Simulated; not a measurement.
# PrAg2Si2, PBE with spin-orbit coupling: a self-consistent calculation at fixed positions

Program: an electronic-structure code (development build), plane waves with its own PAW datasets. The cell is strained, with displaced atoms. It was generated, and needn't be a real material.

## Input

Lengths are in Å, energies in eV and positions fractional. Keys for the starting density, mixing and convergence are left out.

```yaml
crystal:
  lattice:
    - [-0.049291, 4.19208, 0.044082]
    - [4.214933, -0.049291, -0.03535]
    - [2.127395, 2.015811, -5.315371]
  atoms:
    - { symbol: Pr, position: [0.059064, 0.022824, 0.988828], spin: 2, spin_axis: [-0.01176, 0.99988, 0.01051] }
    - { symbol: Ag, position: [0.768688, 0.276316, 0.494192] }
    - { symbol: Ag, position: [0.213768, 0.767009, 0.466182] }
    - { symbol: Si, position: [0.365683, 0.357272, 0.270988] }
    - { symbol: Si, position: [0.585381, 0.680494, 0.750591] }
kpoints:
  mp_grid: { grid: [5, 5, 4], shift: [0.5, 0.0, 0.5] }
magnetization:
  noncollinear: true
  spin_orbit: true
scf:
  occupations: { method: fermi_dirac, width: 0.0156 }
hamiltonian:
  pseudopotentials: { kind: paw_fr }
  xc: pbe
basis:
  ecutwfc: 420
```

## Result

- Free energy: -23399.2515 eV per cell, -4679.8503 eV per atom (its zero depends on the PAW datasets)
- Energy extrapolated to zero smearing: -23399.2496 eV per cell
- Valence electrons: 59
- k-points at the start of the run: 100
- Spin: spinor wavefunctions
- Total spin moment of the cell: about (0.7, 0.3, 1.8) μB

Electrons near each atom are the smooth valence density's integral over a sphere (radii in Å: Pr 1.40, Ag 1.40, Si 1.40). The spheres may overlap, only waves up to 11 Å⁻¹ are summed, and the values aren't ionic charges. The spin moments are the program's own, under a smooth weight round each atom that overlaps its neighbours', so an atom can show some of a neighbour's spin and they needn't add up to the total.

| Atom | Electrons | Spin moment (x, y, z), μB |
|---|---|---|
| Pr 1 | 10.43 | 0.64, 0.30, 1.59 |
| Ag 2 | 18.48 | 0.00, 0.00, 0.00 |
| Ag 3 | 18.49 | 0.00, 0.00, 0.00 |
| Si 4 | 3.70 | 0.00, 0.00, 0.00 |
| Si 5 | 3.43 | 0.00, 0.00, -0.01 |

Long-wave Fourier components of the smooth valence density, as its integral over the cell times exp(-iG·r), in electrons:

| h k l | d, Å | Re | Im |
|---|---|---|---|
| 0 0 1 | 5.318 | -23.3 | -3.38 |
| 0 1 1 | 3.940 | 8.02 | -0.01 |
| 1 0 0 | 3.927 | 9.25 | -3.02 |
| 0 1 0 | 3.896 | 4.69 | -0.73 |
| 1 0 1 | 3.872 | -2.43 | -3.84 |
| 1 -1 0 | 3.006 | -17.1 | -5.46 |
| 1 1 1 | 2.937 | -16.9 | -3.41 |
| 0 1 2 | 2.735 | 1.05 | -0.80 |
| 1 0 -1 | 2.735 | 3.47 | -1.71 |
| 0 1 -1 | 2.691 | 4.60 | -0.71 |
| 1 0 2 | 2.679 | 13.3 | 1.30 |
| 0 0 2 | 2.659 | 24.9 | 6.44 |
| 1 -1 -1 | 2.647 | 27.4 | 0.31 |
| 1 -1 1 | 2.588 | 24.5 | 5.94 |

A later search on this cell and these settings reached a state 1.5 meV per atom lower, so the state above isn't the ground state. An open f shell has many self-consistent states, and a run often ends in a higher one.
